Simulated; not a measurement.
# Fe2W2O8, a composed functional: a self-consistent calculation at fixed positions

Program: an electronic-structure code (development build), plane waves with its own PAW datasets. The cell is a known structure type with other elements put in, at an estimated volume. It was generated, and needn't be a real material.

## Input

Lengths are in Å, energies in eV and positions fractional. Keys for the starting density, mixing and convergence are left out.

```yaml
crystal:
  lattice:
    - [4.48559279, 2.82173341, 0.0]
    - [4.48559279, -2.82173341, 0.0]
    - [0.17949324, 0.0, -4.48843152]
  atoms:
    - { symbol: Fe, position: [0.259, 0.259, 0.5142] }
    - { symbol: Fe, position: [0.741, 0.741, 0.4858] }
    - { symbol: W, position: [0.7716, 0.2284, 0.0] }
    - { symbol: W, position: [0.2284, 0.7716, 0.0] }
    - { symbol: O, position: [0.3953, 0.9055, 0.6988] }
    - { symbol: O, position: [0.0945, 0.6047, 0.3012] }
    - { symbol: O, position: [0.6047, 0.0945, 0.3012] }
    - { symbol: O, position: [0.9055, 0.3953, 0.6988] }
    - { symbol: O, position: [0.1141, 0.1141, 0.2209] }
    - { symbol: O, position: [0.8859, 0.8859, 0.7791] }
    - { symbol: O, position: [0.4023, 0.4023, 0.8025] }
    - { symbol: O, position: [0.5977, 0.5977, 0.1975] }
kpoints:
  mp_grid: { grid: [4, 4, 4], shift: [0.0, 0.0, 0.5] }
magnetization:
  spin_polarized: false
scf:
  occupations: { method: fermi_dirac }
  lower_state_search: "off"
hamiltonian:
  pseudopotentials: { kind: paw }
  xc:
    exchange: { pbe: { weight: 1.0, kappa: 0.612, mu: 0.2798 } }
    correlation: lyp
basis:
  ecutwfc: 420
```

## Result

- Free energy: -34457.3399 eV per cell, -2871.4450 eV per atom (its zero depends on the PAW datasets)
- Energy extrapolated to zero smearing: -34457.2016 eV per cell
- Valence electrons: 108
- k-points at the start of the run: 20
- Spin: not polarised

Electrons near each atom are the smooth valence density's integral over a sphere (radii in Å: Fe 1.40, W 1.40, O 0.95). The spheres may overlap, only waves up to 11 Å⁻¹ are summed, and the values aren't ionic charges.

| Atom | Electrons |
|---|---|
| Fe 1 | 17.27 |
| Fe 2 | 17.27 |
| W 3 | 13.64 |
| W 4 | 13.64 |
| O 5 | 5.87 |
| O 6 | 5.87 |
| O 7 | 5.87 |
| O 8 | 5.87 |
| O 9 | 5.87 |
| O 10 | 5.87 |
| O 11 | 5.86 |
| O 12 | 5.86 |

Long-wave Fourier components of the smooth valence density, as the integral over the cell of the density times exp(-iG·r), in electrons:

| h k l | d, Å | Re | Im |
|---|---|---|---|
| 0 1 0 | 4.776 | 0.99 | 0.00 |
| 1 0 0 | 4.776 | 0.99 | 0.00 |
| 0 0 1 | 4.488 | -8.04 | 0.00 |
| 1 1 0 | 4.482 | -8.28 | 0.00 |
| 0 1 1 | 3.306 | 3.88 | 0.00 |
| 1 0 1 | 3.306 | 3.88 | 0.00 |
| 1 1 1 | 3.237 | 41.0 | 0.00 |
| 0 1 -1 | 3.236 | 0.57 | 0.00 |
| 1 0 -1 | 3.236 | 0.57 | 0.00 |
| 1 1 -1 | 3.110 | 41.6 | 0.00 |
| 1 -1 0 | 2.822 | 9.04 | 0.00 |
| 1 2 0 | 2.641 | 2.53 | 0.00 |
| 2 1 0 | 2.641 | 2.53 | 0.00 |
| 1 -1 1 | 2.389 | -21.3 | 0.00 |

This state isn't known to be the ground state. Spin polarisation was switched off, and a magnetic state may lie much lower.
